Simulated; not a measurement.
# S4Na6Au2, PBE: a self-consistent calculation at fixed positions

Program: an electronic-structure code (development build), plane waves with its own PAW datasets. The cell is strained, with displaced atoms. It was generated, and needn't be a real material.

## Input

Lengths are in Å, energies in eV and positions fractional. Keys for the starting density, mixing and convergence are left out.

```yaml
crystal:
  lattice:
    - [3.803351, 2.202218, 5.556381]
    - [-3.803332, 2.202093, 5.556417]
    - [-9.8e-05, -4.379921, 5.546741]
  atoms:
    - { symbol: S, position: [0.147426, 0.136271, 0.145256] }
    - { symbol: S, position: [0.359277, 0.363087, 0.363514] }
    - { symbol: S, position: [0.858492, 0.862081, 0.866327] }
    - { symbol: S, position: [0.644798, 0.632314, 0.636924] }
    - { symbol: Na, position: [0.970178, 0.528298, 0.248181] }
    - { symbol: Na, position: [0.252685, 0.976011, 0.524363] }
    - { symbol: Na, position: [0.533071, 0.24794, 0.972812] }
    - { symbol: Na, position: [0.030853, 0.46306, 0.747233] }
    - { symbol: Na, position: [0.743873, 0.048176, 0.465881] }
    - { symbol: Na, position: [0.470635, 0.749104, 0.023538] }
    - { symbol: Au, position: [0.997356, 0.9905, 0.99889] }
    - { symbol: Au, position: [0.502088, 0.498719, 0.496256] }
kpoints:
  mp_grid: { grid: [3, 3, 3], shift: [0.5, 0.5, 0.0] }
magnetization:
  spin_polarized: false
scf:
  occupations: { method: cold, width: 0.1628 }
  lower_state_search: "off"
hamiltonian:
  pseudopotentials: { kind: paw }
  xc: pbe
basis:
  ecutwfc: 420
```

## Result

- Free energy: -38836.2508 eV per cell, -3236.3542 eV per atom (its zero depends on the PAW datasets)
- Energy extrapolated to zero smearing: -38836.2508 eV per cell
- Valence electrons: 116
- k-points at the start of the run: 14
- Spin: not polarised

Electrons near each atom are the smooth valence density's integral over a sphere (radii in Å: S 1.32, Na 1.40, Au 1.40). The spheres may overlap, only waves up to 11 Å⁻¹ are summed, and the values aren't ionic charges.

| Atom | Electrons |
|---|---|
| S 1 | 5.32 |
| S 2 | 5.43 |
| S 3 | 5.46 |
| S 4 | 5.39 |
| Na 5 | 8.30 |
| Na 6 | 8.29 |
| Na 7 | 8.29 |
| Na 8 | 8.27 |
| Na 9 | 8.28 |
| Na 10 | 8.28 |
| Au 11 | 17.98 |
| Au 12 | 18.01 |

Long-wave Fourier components of the smooth valence density, as the integral over the cell of the density times exp(-iG·r), in electrons:

| h k l | d, Å | Re | Im |
|---|---|---|---|
| 1 0 0 | 6.128 | -0.52 | 0.58 |
| 0 1 0 | 6.128 | -0.20 | -0.84 |
| 0 0 1 | 6.115 | -0.11 | -0.83 |
| 1 1 1 | 5.553 | 0.29 | 1.52 |
| 1 1 0 | 5.172 | 18.8 | 0.55 |
| 0 1 1 | 5.163 | 19.2 | 2.47 |
| 1 0 1 | 5.163 | 18.7 | 0.82 |
| 1 -1 0 | 3.803 | 22.7 | -1.13 |
| 1 0 -1 | 3.801 | 23.9 | 0.08 |
| 0 1 -1 | 3.801 | 24.2 | 2.33 |
| 2 1 1 | 3.522 | 22.2 | 1.50 |
| 1 2 1 | 3.522 | 21.0 | 2.88 |
| 1 1 2 | 3.515 | 23.5 | 3.05 |
| 1 1 -1 | 3.230 | -0.60 | 1.69 |

This state isn't known to be the ground state.
